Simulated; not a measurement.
# NbSn2, PBEsol with spin-orbit coupling: a self-consistent calculation at fixed positions

Program: an electronic-structure code (development build), plane waves with its own PAW datasets. The cell is a known structure type with other elements put in, at an estimated volume. It was generated, and needn't be a real material.

## Input

Lengths are in Å, energies in eV and positions fractional. Keys for the starting density, mixing and convergence are left out.

```yaml
crystal:
  lattice:
    - [0.0, 3.2065679, 3.2065679]
    - [3.2065679, 0.0, 3.2065679]
    - [3.2065679, 3.2065679, 0.0]
  atoms:
    - { symbol: Nb, position: [0.0, 0.0, 0.0], spin: 1, spin_axis: [0.70711, 0.70711, 0.0] }
    - { symbol: Sn, position: [0.25, 0.25, 0.25] }
    - { symbol: Sn, position: [0.75, 0.75, 0.75] }
kpoints:
  mp_grid: { grid: [5, 5, 5], shift: [0.0, 0.0, 0.0] }
magnetization:
  noncollinear: true
  spin_orbit: true
scf:
  occupations: { method: methfessel_paxton, width: 0.1798 }
hamiltonian:
  pseudopotentials: { kind: paw_fr }
  xc: pbesol
basis:
  ecutwfc: 420
```

## Result

- Free energy: -16398.6872 eV per cell, -5466.2291 eV per atom (its zero depends on the PAW datasets)
- Energy extrapolated to zero smearing: -16398.6894 eV per cell
- Valence electrons: 41
- k-points at the start of the run: 27
- Spin: spinor wavefunctions
- Total spin moment of the cell: about (0.9, 0.9, 0.0) μB

Electrons near each atom are the smooth valence density's integral over a sphere (radii in Å: Nb 1.40, Sn 1.40). The spheres may overlap, only waves up to 11 Å⁻¹ are summed, and the values aren't ionic charges. The spin moments are the program's own, under a smooth weight round each atom that overlaps its neighbours', so an atom can show some of a neighbour's spin and they needn't add up to the total.

| Atom | Electrons | Spin moment (x, y, z), μB |
|---|---|---|
| Nb 1 | 11.63 | 0.51, 0.51, 0.00 |
| Sn 2 | 12.49 | 0.03, 0.03, 0.00 |
| Sn 3 | 12.49 | 0.03, 0.03, 0.00 |

Long-wave Fourier components of the smooth valence density, as its integral over the cell times exp(-iG·r), in electrons:

| h k l | d, Å | Re | Im |
|---|---|---|---|
| 0 0 1 | 3.703 | 8.34 | 0.00 |
| 0 1 0 | 3.703 | 8.34 | 0.00 |
| 1 0 0 | 3.703 | 8.34 | 0.00 |
| 1 1 1 | 3.703 | 8.34 | 0.00 |
| 0 1 1 | 3.207 | -9.90 | 0.00 |
| 1 0 1 | 3.207 | -9.90 | 0.00 |
| 1 1 0 | 3.207 | -9.89 | 0.00 |
| 0 1 -1 | 2.267 | 16.8 | 0.00 |
| 1 0 -1 | 2.267 | 16.8 | 0.00 |
| 1 1 2 | 2.267 | 16.8 | 0.00 |
| 1 2 1 | 2.267 | 16.8 | 0.00 |
| 1 -1 0 | 2.267 | 16.8 | 0.00 |
| 2 1 1 | 2.267 | 16.8 | 0.00 |
| 1 1 -1 | 1.934 | 3.44 | 0.00 |

This state isn't known to be the ground state.
